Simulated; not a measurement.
# Li2V2O4, r2SCAN: a self-consistent calculation at fixed positions

Program: an electronic-structure code (development build), plane waves with its own PAW datasets. The cell is a known structure type with other elements put in, at an estimated volume. It was generated, and needn't be a real material.

## Input

Lengths are in Å, energies in eV and positions fractional. Keys for the starting density, mixing and convergence are left out.

```yaml
crystal:
  lattice:
    - [0.0, 4.93804986, 0.0]
    - [-1.42549328, 0.82300798, 4.74374728]
    - [1.42549328, 0.82300798, 4.74374728]
  atoms:
    - { symbol: Li, position: [0.0, 0.0, 0.0] }
    - { symbol: Li, position: [0.5, 0.5, 0.5] }
    - { symbol: V, position: [0.25, 0.25, 0.25] }
    - { symbol: V, position: [0.75, 0.75, 0.75] }
    - { symbol: O, position: [0.38015, 0.85955, 0.85955] }
    - { symbol: O, position: [0.88015, 0.35955, 0.35955] }
    - { symbol: O, position: [0.11985, 0.64045, 0.64045] }
    - { symbol: O, position: [0.61985, 0.14045, 0.14045] }
kpoints:
  mp_grid: { grid: [4, 7, 7], shift: [0.0, 0.0, 0.0] }
magnetization:
  spin_polarized: true
scf:
  occupations: { method: fermi_dirac }
hamiltonian:
  pseudopotentials: { kind: paw }
  xc: r2scan
basis:
  ecutwfc: 500
```

## Result

- Free energy: -8528.1966 eV per cell, -1066.0246 eV per atom (its zero depends on the PAW datasets)
- Energy extrapolated to zero smearing: -8528.1764 eV per cell
- Valence electrons: 56
- k-points at the start of the run: 99 (the crystal's symmetry wasn't imposed)
- Spin: collinear
- Total spin moment of the cell: about 0.0 μB

Electrons near each atom are the smooth valence density's integral over a sphere (radii in Å: Li 1.40, V 1.40, O 0.95). The spheres may overlap, only waves up to 11 Å⁻¹ are summed, and the values aren't ionic charges. The spin moments are the program's own, from other spheres that don't overlap.

| Atom | Electrons | Spin moment, μB |
|---|---|---|
| Li 1 | 3.39 | 0.00 |
| Li 2 | 3.39 | 0.00 |
| V 3 | 13.53 | 1.35 |
| V 4 | 13.53 | -1.35 |
| O 5 | 5.88 | 0.00 |
| O 6 | 5.88 | 0.00 |
| O 7 | 5.88 | 0.00 |
| O 8 | 5.88 | 0.00 |

Long-wave Fourier components of the smooth valence density, as its integral over the cell times exp(-iG·r), in electrons:

| h k l | d, Å | Re | Im |
|---|---|---|---|
| 0 1 1 | 4.744 | -20.5 | 0.00 |
| 1 0 1 | 2.433 | -9.71 | 0.00 |
| 1 1 0 | 2.433 | -9.71 | 0.00 |
| 2 0 0 | 2.433 | -9.65 | 0.00 |
| 0 2 2 | 2.372 | 3.18 | 0.00 |
| 1 0 -1 | 2.333 | 2.12 | 0.00 |
| 1 -1 0 | 2.333 | 2.12 | 0.00 |
| 2 1 1 | 2.333 | 2.12 | 0.00 |
| 1 1 2 | 2.028 | 26.9 | 0.00 |
| 1 2 1 | 2.028 | 26.9 | 0.00 |
| 2 -1 -1 | 2.028 | 26.7 | 0.00 |
| 1 -2 -1 | 1.865 | -4.23 | 0.00 |
| 1 -1 -2 | 1.865 | -4.23 | 0.00 |
| 2 2 2 | 1.865 | -4.25 | 0.00 |

This state isn't known to be the ground state.
